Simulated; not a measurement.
# V2Lu2P2Se8, a composed functional: a self-consistent calculation at fixed positions

Program: an electronic-structure code (development build), plane waves with its own PAW datasets. The cell is a known structure type with other elements put in, at an estimated volume. It was generated, and needn't be a real material.

## Input

Lengths are in Å, energies in eV and positions fractional. Keys for the starting density, mixing and convergence are left out.

```yaml
crystal:
  lattice:
    - [-10.304492, 0.0, 0.0]
    - [0.0, -5.081885, 3.167896]
    - [0.0, 5.081885, 3.167896]
  atoms:
    - { symbol: V, position: [0.5, 0.608, 0.608] }
    - { symbol: V, position: [0.0, 0.608, 0.608] }
    - { symbol: Lu, position: [0.5, 0.1139, 0.1139] }
    - { symbol: Lu, position: [0.0, 0.1139, 0.1139] }
    - { symbol: P, position: [0.25, 0.4124, 0.8548] }
    - { symbol: P, position: [0.75, 0.8548, 0.4124] }
    - { symbol: Se, position: [0.75, 0.9205, 0.7949] }
    - { symbol: Se, position: [0.25, 0.7949, 0.9205] }
    - { symbol: Se, position: [0.25, 0.4136, 0.2176] }
    - { symbol: Se, position: [0.75, 0.2176, 0.4136] }
    - { symbol: Se, position: [0.5797, 0.6631, 0.2139] }
    - { symbol: Se, position: [0.4203, 0.2139, 0.6631] }
    - { symbol: Se, position: [0.9203, 0.6631, 0.2139] }
    - { symbol: Se, position: [0.0797, 0.2139, 0.6631] }
kpoints:
  mp_grid: { grid: [2, 4, 4], shift: [0.0, 0.5, 0.5] }
magnetization:
  spin_polarized: false
scf:
  occupations: { method: fermi_dirac }
  lower_state_search: "off"
hamiltonian:
  pseudopotentials: { kind: paw }
  xc: { exchange: { b88: 0.19, rpw86: 0.81 }, correlation: pbe }
total_charge: 1
basis:
  ecutwfc: 420
```

## Result

- Free energy: -80986.5978 eV per cell, -5784.7570 eV per atom (its zero depends on the PAW datasets)
- Energy extrapolated to zero smearing: -80986.3193 eV per cell
- Valence electrons: 213
- k-points at the start of the run: 12
- Spin: not polarised

Electrons near each atom are the smooth valence density's integral over a sphere (radii in Å: V 1.40, Lu 1.40, P 1.39, Se 1.40). The spheres may overlap, only waves up to 11 Å⁻¹ are summed, and the values aren't ionic charges.

| Atom | Electrons |
|---|---|
| V 1 | 11.75 |
| V 2 | 11.75 |
| Lu 3 | 22.71 |
| Lu 4 | 22.71 |
| P 5 | 5.39 |
| P 6 | 5.39 |
| Se 7 | 15.13 |
| Se 8 | 15.13 |
| Se 9 | 15.14 |
| Se 10 | 15.14 |
| Se 11 | 15.17 |
| Se 12 | 15.17 |
| Se 13 | 15.17 |
| Se 14 | 15.17 |

Long-wave Fourier components of the smooth valence density, as its integral over the cell times exp(-iG·r), in electrons:

| h k l | d, Å | Re | Im |
|---|---|---|---|
| 0 0 1 | 5.377 | 13.3 | -17.7 |
| 0 1 0 | 5.377 | 13.3 | -17.7 |
| 2 0 0 | 5.152 | 32.1 | 0.00 |
| 0 1 -1 | 5.082 | 34.1 | 0.00 |
| 1 0 1 | 4.767 | 15.1 | -17.3 |
| 1 0 -1 | 4.767 | -15.1 | -17.3 |
| 1 1 0 | 4.767 | -15.1 | 17.3 |
| 1 -1 0 | 4.767 | 15.1 | 17.3 |
| 1 1 -1 | 4.558 | 3.92 | 0.00 |
| 1 -1 1 | 4.558 | -3.92 | 0.00 |
| 2 0 1 | 3.720 | 4.46 | -14.6 |
| 2 0 -1 | 3.720 | 4.46 | 14.6 |
| 2 1 0 | 3.720 | 4.46 | -14.6 |
| 2 -1 0 | 3.720 | 4.46 | 14.6 |

This state isn't known to be the ground state.
